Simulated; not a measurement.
# Au, PBEsol: a self-consistent calculation at fixed positions

Program: an electronic-structure code (development build), plane waves with its own PAW datasets. The system is an isolated atom, molecule or cluster in a periodic box.

## Input

Lengths are in Å, energies in eV and positions fractional. Keys for the starting density, mixing and convergence are left out.

```yaml
crystal:
  lattice:
    - [8.351554, 0.0, 0.0]
    - [0.0, 8.855954, 0.0]
    - [0.0, 0.0, 10.955877]
  atoms:
    - { symbol: Au, position: [0.710303, 0.923962, 0.017801] }
kpoints:
  mp_grid: { grid: [1, 1, 1], shift: [0.0, 0.0, 0.0] }
magnetization:
  spin_polarized: false
scf:
  occupations: { method: cold, width: 0.0242 }
  lower_state_search: "off"
hamiltonian:
  pseudopotentials: { kind: paw }
  xc: pbesol
basis:
  ecutwfc: 420
```

## Result

- Free energy: -13003.1891 eV per cell, -13003.1891 eV per atom (its zero depends on the PAW datasets)
- Energy extrapolated to zero smearing: -13003.1864 eV per cell
- Valence electrons: 19
- k-points at the start of the run: 1
- Spin: not polarised

Electrons near each atom are the smooth valence density's integral over a sphere (radii in Å: Au 1.40). The spheres may overlap, only waves up to 11 Å⁻¹ are summed, and the values aren't ionic charges.

| Atom | Electrons |
|---|---|
| Au 1 | 17.56 |

Long-wave Fourier components of the smooth valence density, as its integral over the cell times exp(-iG·r), in electrons:

| h k l | d, Å | Re | Im |
|---|---|---|---|
| 0 0 1 | 10.956 | 18.1 | -2.04 |
| 0 1 0 | 8.856 | 15.9 | 8.21 |
| 1 0 0 | 8.352 | -4.38 | 17.2 |
| 0 1 1 | 6.887 | 16.0 | 6.15 |
| 0 1 -1 | 6.887 | 14.3 | 9.56 |
| 1 0 1 | 6.642 | -2.34 | 16.9 |
| 1 0 -1 | 6.642 | -6.03 | 16.0 |
| 1 1 0 | 6.076 | -11.1 | 12.5 |
| 1 -1 0 | 6.076 | 3.78 | 16.3 |
| 0 0 2 | 5.478 | 15.9 | -3.61 |
| 1 1 1 | 5.314 | -9.30 | 13.2 |
| 1 1 -1 | 5.314 | -12.0 | 10.8 |
| 1 -1 1 | 5.314 | 5.37 | 15.2 |
| 1 -1 -1 | 5.314 | 1.87 | 16.0 |

This state isn't known to be the ground state.
